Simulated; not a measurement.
# Os2Si2La, LDA with spin-orbit coupling: a self-consistent calculation at fixed positions

Program: an electronic-structure code (development build), plane waves with its own PAW datasets. The cell is strained, with displaced atoms. It was generated, and needn't be a real material.

## Input

Lengths are in Å, energies in eV and positions fractional. Keys for the starting density, mixing and convergence are left out.

```yaml
crystal:
  lattice:
    - [-0.012669, 4.224546, -0.004351]
    - [4.208269, -0.012669, 0.008539]
    - [2.087571, 2.11115, -5.045359]
  atoms:
    - { symbol: Os, position: [0.739664, 0.226387, 0.472359], spin: 2, spin_axis: [0.3566, 0.36063, -0.86185] }
    - { symbol: Os, position: [0.212442, 0.684124, 0.549653], spin: 2, spin_axis: [0.3566, 0.36063, -0.86185] }
    - { symbol: Si, position: [0.37601, 0.393979, 0.230649] }
    - { symbol: Si, position: [0.595651, 0.664404, 0.721649] }
    - { symbol: La, position: [0.048977, 0.972719, 0.992633] }
kpoints:
  mp_grid: { grid: [5, 5, 4], shift: [0.5, 0.0, 0.0] }
magnetization:
  noncollinear: true
  spin_orbit: true
scf:
  occupations: { method: fermi_dirac }
hamiltonian:
  pseudopotentials: { kind: paw_fr }
  xc: lda
basis:
  ecutwfc: 420
```

## Result

- Free energy: -29593.6530 eV per cell, -5918.7306 eV per atom (its zero depends on the PAW datasets)
- Energy extrapolated to zero smearing: -29593.5982 eV per cell
- Valence electrons: 51
- k-points at the start of the run: 100
- Spin: spinor wavefunctions, with every site's spin moment under 0.01 μB

Electrons near each atom are the smooth valence density's integral over a sphere (radii in Å: Os 1.40, Si 1.40, La 1.40). The spheres may overlap, only waves up to 11 Å⁻¹ are summed, and the values aren't ionic charges.

| Atom | Electrons |
|---|---|
| Os 1 | 15.07 |
| Os 2 | 15.10 |
| Si 3 | 3.73 |
| Si 4 | 4.39 |
| La 5 | 8.32 |

Long-wave Fourier components of the smooth valence density, as its integral over the cell times exp(-iG·r), in electrons:

| h k l | d, Å | Re | Im |
|---|---|---|---|
| 0 0 1 | 5.047 | -17.9 | 2.11 |
| 1 0 1 | 3.900 | 7.02 | -1.81 |
| 1 0 0 | 3.894 | 4.59 | -1.76 |
| 0 1 0 | 3.890 | 0.38 | 0.64 |
| 0 1 1 | 3.879 | 0.43 | 0.82 |
| 1 -1 0 | 2.990 | -12.4 | 1.21 |
| 1 1 1 | 2.973 | -10.8 | -6.70 |
| 1 0 2 | 2.635 | -2.01 | -0.29 |
| 0 1 -1 | 2.633 | 9.49 | 2.01 |
| 1 0 -1 | 2.629 | -1.05 | -2.21 |
| 0 1 2 | 2.623 | 9.30 | 1.69 |
| 1 -1 1 | 2.578 | 16.7 | -4.28 |
| 1 -1 -1 | 2.568 | 17.5 | -2.38 |
| 1 1 0 | 2.563 | 16.3 | 5.78 |

This state isn't known to be the ground state.
